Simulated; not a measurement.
# Ge2Nb2O6, HSE06: a self-consistent calculation at fixed positions

Program: an electronic-structure code (development build), plane waves with its own PAW datasets. The cell is a known structure type with other elements put in, at an estimated volume. It was generated, and needn't be a real material.

## Input

Lengths are in Å, energies in eV and positions fractional. Keys for the starting density, mixing and convergence are left out.

```yaml
crystal:
  lattice:
    - [5.447375, 0.0, 0.0]
    - [-2.723688, 4.717566, 0.0]
    - [0.0, -3.145041, 4.773808]
  atoms:
    - { symbol: Ge, position: [0.2762, 0.5524, 0.8286] }
    - { symbol: Ge, position: [0.7762, 0.5524, 0.3286] }
    - { symbol: Nb, position: [0.0093, 0.0186, 0.0279] }
    - { symbol: Nb, position: [0.5093, 0.0186, 0.5279] }
    - { symbol: O, position: [0.1402, 0.4963, 0.2499] }
    - { symbol: O, position: [0.7536, 0.8938, 0.2499] }
    - { symbol: O, position: [0.3561, 0.1097, 0.2499] }
    - { symbol: O, position: [0.2536, 0.1097, 0.7499] }
    - { symbol: O, position: [0.8561, 0.4963, 0.7499] }
    - { symbol: O, position: [0.6402, 0.8938, 0.7499] }
kpoints:
  mp_grid: { grid: [3, 3, 2], shift: [0, 0, 0] }
magnetization:
  spin_polarized: false
scf:
  occupations: { method: fermi_dirac, width: 0.0134 }
hamiltonian:
  pseudopotentials: { kind: paw }
  xc: hse06
basis:
  ecutwfc: 420
```

## Result

The hybrid ran on the mesh above. Its free energy and density were then corrected to a 4×5×4 mesh, by adding the change that a PBE run showed between the two meshes.

- Free energy: -21104.5013 eV per cell, -2110.4501 eV per atom (its zero depends on the PAW datasets)
- Valence electrons: 90
- k-points at the start of the run: 8
- Spin: not polarised

Electrons near each atom are the smooth valence density's integral over a sphere (radii in Å: Ge 1.40, Nb 1.40, O 0.95). The spheres may overlap, only waves up to 11 Å⁻¹ are summed, and the values aren't ionic charges.

| Atom | Electrons |
|---|---|
| Ge 1 | 12.55 |
| Ge 2 | 12.55 |
| Nb 3 | 11.74 |
| Nb 4 | 11.74 |
| O 5 | 5.77 |
| O 6 | 5.77 |
| O 7 | 5.77 |
| O 8 | 5.77 |
| O 9 | 5.77 |
| O 10 | 5.77 |

Long-wave Fourier components of the smooth valence density, as its integral over the cell times exp(-iG·r), in electrons:

| h k l | d, Å | Re | Im |
|---|---|---|---|
| 0 1 0 | 3.939 | 2.05 | 4.62 |
| 1 0 -1 | 3.939 | 2.03 | -4.62 |
| 1 -1 1 | 3.939 | 2.02 | 4.62 |
| 0 1 -2 | 2.852 | 22.0 | 14.7 |
| 1 0 1 | 2.852 | 22.0 | -14.7 |
| 1 -1 -1 | 2.852 | 22.0 | 14.7 |
| 1 -2 1 | 2.724 | 18.7 | 0.00 |
| 1 1 -1 | 2.724 | 18.7 | 0.00 |
| 2 -1 0 | 2.724 | 18.7 | 0.00 |
| 0 0 2 | 2.387 | -22.2 | 10.4 |
| 1 1 -2 | 2.366 | 16.6 | -0.04 |
| 1 -2 0 | 2.366 | 16.6 | -0.05 |
| 1 -2 2 | 2.366 | -16.6 | -0.04 |
| 2 -1 1 | 2.366 | 16.6 | 0.05 |

This state isn't known to be the ground state.
